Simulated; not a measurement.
# In8N8, PBEsol: a self-consistent calculation at fixed positions

Program: an electronic-structure code (development build), plane waves with its own PAW datasets. The cell is a slab in vacuum. It was generated, and needn't be a real material.

## Input

Lengths are in Å, energies in eV and positions fractional. Keys for the starting density, mixing and convergence are left out.

```yaml
crystal:
  lattice:
    - [3.230418, 0.0, 0.0]
    - [1.664245, 2.856911, 0.0]
    - [0.0, 0.0, 36.6957753]
  atoms:
    - { symbol: In, position: [0.585679, 0.575435, 0.23163429] }
    - { symbol: In, position: [0.881949, 0.928674, 0.30182989] }
    - { symbol: In, position: [0.220202, 0.282078, 0.37561504] }
    - { symbol: In, position: [0.517502, 0.653667, 0.44689406] }
    - { symbol: In, position: [0.863402, 0.986045, 0.51940562] }
    - { symbol: In, position: [0.177204, 0.35357, 0.58959885] }
    - { symbol: In, position: [0.48691, 0.668032, 0.65984574] }
    - { symbol: In, position: [0.78924, 0.071433, 0.7327187] }
    - { symbol: "N", position: [0.224801, 0.27693, 0.26937159] }
    - { symbol: "N", position: [0.566124, 0.621319, 0.33586321] }
    - { symbol: "N", position: [0.901504, 0.967581, 0.41085961] }
    - { symbol: "N", position: [0.203293, 0.308917, 0.48428099] }
    - { symbol: "N", position: [0.497488, 0.668938, 0.55400551] }
    - { symbol: "N", position: [0.860542, 0.011659, 0.62509987] }
    - { symbol: "N", position: [0.155633, 0.36913, 0.6951487] }
    - { symbol: "N", position: [0.493137, 0.697424, 0.76836571] }
kpoints:
  mp_grid: { grid: [6, 6, 1], shift: [0.0, 0.0, 0.0] }
magnetization:
  spin_polarized: false
scf:
  occupations: { method: fermi_dirac }
  lower_state_search: "off"
hamiltonian:
  pseudopotentials: { kind: paw }
  xc: pbesol
efield:
  axis: 3
  dipole_correction: true
  amplitude: -0.245
basis:
  ecutwfc: 420
```

## Result

- Free energy: -47223.9665 eV per cell, -2951.4979 eV per atom (its zero depends on the PAW datasets)
- Energy extrapolated to zero smearing: -47223.8665 eV per cell
- Valence electrons: 144
- k-points at the start of the run: 20
- Spin: not polarised

Electrons near each atom are the smooth valence density's integral over a sphere (radii in Å: In 1.40, N 1.02). The spheres may overlap, only waves up to 11 Å⁻¹ are summed, and the values aren't ionic charges.

| Atom | Electrons |
|---|---|
| In 1 | 11.49 |
| In 2 | 11.82 |
| In 3 | 11.61 |
| In 4 | 11.65 |
| In 5 | 11.73 |
| In 6 | 11.70 |
| In 7 | 11.74 |
| In 8 | 11.63 |
| N 9 | 4.87 |
| N 10 | 4.82 |
| N 11 | 4.86 |
| N 12 | 4.84 |
| N 13 | 4.88 |
| N 14 | 4.87 |
| N 15 | 4.81 |
| N 16 | 4.41 |

Long-wave Fourier components of the smooth valence density, as its integral over the cell times exp(-iG·r), in electrons:

| h k l | d, Å | Re | Im |
|---|---|---|---|
| 0 0 1 | 36.696 | -77.8 | -3.72 |
| 0 0 2 | 18.348 | -17.4 | -2.46 |
| 0 0 3 | 12.232 | 20.1 | 4.49 |
| 0 0 4 | 9.174 | 15.5 | 2.14 |
| 0 0 5 | 7.339 | -6.41 | -2.22 |
| 0 0 6 | 6.116 | -12.6 | -2.91 |
| 0 0 7 | 5.242 | 0.61 | 0.30 |
| 0 0 8 | 4.587 | 8.31 | 2.13 |
| 0 0 9 | 4.077 | 2.94 | 4.41 |
| 0 0 10 | 3.670 | -4.52 | -4.46 |
| 0 0 11 | 3.336 | -4.51 | -6.89 |
| 0 0 12 | 3.058 | 1.01 | 4.71 |
| 0 1 0 | 2.857 | -2.18 | 3.17 |
| 0 1 1 | 2.848 | 0.69 | 4.54 |

This state isn't known to be the ground state.
